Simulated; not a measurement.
# Ba3MgTa2O9, r2SCAN: a self-consistent calculation at fixed positions

Program: an electronic-structure code (development build), plane waves with its own PAW datasets. The cell matches entry 4000400 of the Crystallography Open Database, at 1.011 times its volume per atom.

## Input

Lengths are in Å, energies in eV and positions fractional. Keys for the starting density, mixing and convergence are left out.

```yaml
crystal:
  lattice:
    - [5.79413247, 0.0, 0.0]
    - [-2.89706122, 5.01786513, 0.0]
    - [0.0, 0.0, 7.11867907]
  atoms:
    - { symbol: Ba, position: [0.33333, 0.66667, 0.665] }
    - { symbol: Ba, position: [0.66667, 0.33333, 0.335] }
    - { symbol: Ba, position: [0.0, 0.0, 0.0] }
    - { symbol: Mg, position: [0.0, 0.0, 0.5] }
    - { symbol: Ta, position: [0.33333, 0.66667, 0.1776] }
    - { symbol: Ta, position: [0.66667, 0.33333, 0.8224] }
    - { symbol: O, position: [0.5, 0.0, 0.0] }
    - { symbol: O, position: [0.0, 0.5, 0.0] }
    - { symbol: O, position: [0.5, 0.5, 0.0] }
    - { symbol: O, position: [0.17082, 0.34164, 0.32515] }
    - { symbol: O, position: [0.65836, 0.82918, 0.32515] }
    - { symbol: O, position: [0.17082, 0.82918, 0.32515] }
    - { symbol: O, position: [0.34164, 0.17082, 0.67485] }
    - { symbol: O, position: [0.82918, 0.65836, 0.67485] }
    - { symbol: O, position: [0.82918, 0.17082, 0.67485] }
kpoints:
  mp_grid: { grid: [4, 4, 3], shift: [0.0, 0.0, 0.0] }
magnetization:
  spin_polarized: false
scf:
  occupations: { method: fermi_dirac }
  lower_state_search: "off"
hamiltonian:
  pseudopotentials: { kind: paw }
  xc: r2scan
basis:
  ecutwfc: 500
```

## Result

- Free energy: -44851.9148 eV per cell, -2990.1277 eV per atom (its zero depends on the PAW datasets)
- Energy extrapolated to zero smearing: -44851.9148 eV per cell
- Valence electrons: 120
- k-points at the start of the run: 9
- Spin: not polarised

Electrons near each atom are the smooth valence density's integral over a sphere (radii in Å: Ba 1.40, Mg 1.40, Ta 1.40, O 0.95). The spheres may overlap, only waves up to 11 Å⁻¹ are summed, and the values aren't ionic charges.

| Atom | Electrons |
|---|---|
| Ba 1 | 7.38 |
| Ba 2 | 7.38 |
| Ba 3 | 7.39 |
| Mg 4 | 9.47 |
| Ta 5 | 11.81 |
| Ta 6 | 11.81 |
| O 7 | 5.77 |
| O 8 | 5.77 |
| O 9 | 5.77 |
| O 10 | 5.77 |
| O 11 | 5.77 |
| O 12 | 5.77 |
| O 13 | 5.77 |
| O 14 | 5.77 |
| O 15 | 5.77 |

Long-wave Fourier components of the smooth valence density, as its integral over the cell times exp(-iG·r), in electrons:

| h k l | d, Å | Re | Im |
|---|---|---|---|
| 0 0 1 | 7.119 | 2.01 | 0.00 |
| 0 1 0 | 5.018 | -2.11 | 0.00 |
| 1 0 0 | 5.018 | -2.11 | 0.00 |
| 1 -1 0 | 5.018 | -2.11 | 0.00 |
| 0 1 1 | 4.101 | 3.04 | 0.00 |
| 0 1 -1 | 4.101 | -24.7 | 0.00 |
| 1 0 1 | 4.101 | -24.7 | 0.00 |
| 1 0 -1 | 4.101 | 3.04 | 0.00 |
| 1 -1 1 | 4.101 | 3.04 | 0.00 |
| 1 -1 -1 | 4.101 | -24.7 | 0.00 |
| 0 0 2 | 3.559 | -4.26 | 0.00 |
| 0 1 2 | 2.903 | 15.6 | 0.00 |
| 0 1 -2 | 2.903 | 2.35 | 0.00 |
| 1 0 2 | 2.903 | 2.35 | 0.00 |

This state isn't known to be the ground state.
